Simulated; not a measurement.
# Cr4As4, PBE with spin-orbit coupling: a self-consistent calculation at fixed positions

Program: an electronic-structure code (development build), plane waves with its own PAW datasets. The cell is strained, with displaced atoms. It was generated, and needn't be a real material.

## Input

Lengths are in Å, energies in eV and positions fractional. Keys for the starting density, mixing and convergence are left out.

```yaml
crystal:
  lattice:
    - [6.347314, 0.027761, 0.111846]
    - [0.025615, 5.674986, -0.141359]
    - [0.062664, -0.085835, 3.421297]
  atoms:
    - { symbol: Cr, position: [0.201151, 0.035072, 0.22244], spin: 3, spin_axis: [0.01831, -0.02508, 0.99952] }
    - { symbol: Cr, position: [0.829602, 0.97801, 0.771072], spin: 3, spin_axis: [0.01831, -0.02508, 0.99952] }
    - { symbol: Cr, position: [0.697739, 0.509217, 0.699963], spin: 3, spin_axis: [0.01831, -0.02508, 0.99952] }
    - { symbol: Cr, position: [0.307485, 0.520669, 0.29784], spin: 3, spin_axis: [0.01831, -0.02508, 0.99952] }
    - { symbol: As, position: [0.605335, 0.185103, 0.249587] }
    - { symbol: As, position: [0.458468, 0.801195, 0.777272] }
    - { symbol: As, position: [0.123973, 0.313406, 0.704105] }
    - { symbol: As, position: [0.923963, 0.711755, 0.207337] }
kpoints:
  mp_grid: { grid: [3, 3, 5], shift: [0.0, 0.0, 0.0] }
magnetization:
  noncollinear: true
  spin_orbit: true
scf:
  occupations: { method: fermi_dirac }
hamiltonian:
  pseudopotentials: { kind: paw_fr }
  xc: pbe
basis:
  ecutwfc: 420
```

## Result

- Free energy: -32936.1411 eV per cell, -4117.0176 eV per atom (its zero depends on the PAW datasets)
- Energy extrapolated to zero smearing: -32936.0453 eV per cell
- Valence electrons: 116
- k-points at the start of the run: 45
- Spin: spinor wavefunctions
- Total spin moment of the cell: about (0.2, 0.4, 0.9) μB

Electrons near each atom are the smooth valence density's integral over a sphere (radii in Å: Cr 1.40, As 1.40). The spheres may overlap, only waves up to 11 Å⁻¹ are summed, and the values aren't ionic charges. The spin moments are the program's own, under a smooth weight round each atom that overlaps its neighbours', so an atom can show some of a neighbour's spin and they needn't add up to the total.

| Atom | Electrons | Spin moment (x, y, z), μB |
|---|---|---|
| Cr 1 | 13.55 | 1.15, 1.54, 0.16 |
| Cr 2 | 13.71 | -1.18, -1.31, 0.09 |
| Cr 3 | 13.60 | -1.10, 1.58, 0.10 |
| Cr 4 | 13.64 | 1.27, -1.41, 0.52 |
| As 5 | 14.27 | 0.00, -0.02, -0.01 |
| As 6 | 14.42 | -0.01, 0.01, -0.01 |
| As 7 | 14.54 | 0.03, -0.01, 0.00 |
| As 8 | 14.46 | -0.01, -0.01, 0.00 |

Long-wave Fourier components of the smooth valence density, as the integral over the cell of the density times exp(-iG·r), in electrons:

| h k l | d, Å | Re | Im |
|---|---|---|---|
| 1 0 0 | 6.344 | -0.75 | 0.72 |
| 0 1 0 | 5.669 | 0.85 | 2.38 |
| 1 1 0 | 4.249 | -3.48 | 2.49 |
| 1 -1 0 | 4.206 | 9.38 | 3.59 |
| 0 0 1 | 3.416 | -1.42 | -0.18 |
| 2 0 0 | 3.172 | -10.6 | -3.75 |
| 1 0 1 | 3.055 | -12.3 | 0.79 |
| 0 1 -1 | 2.993 | 12.6 | 8.22 |
| 1 0 -1 | 2.963 | 15.4 | 3.70 |
| 0 1 1 | 2.863 | 6.33 | 3.91 |
| 0 2 0 | 2.835 | 4.71 | -3.56 |
| 2 1 0 | 2.780 | -28.0 | 12.3 |
| 2 -1 0 | 2.756 | 35.7 | -8.84 |
| 1 -1 1 | 2.735 | -29.6 | 2.47 |

This state isn't known to be the ground state.
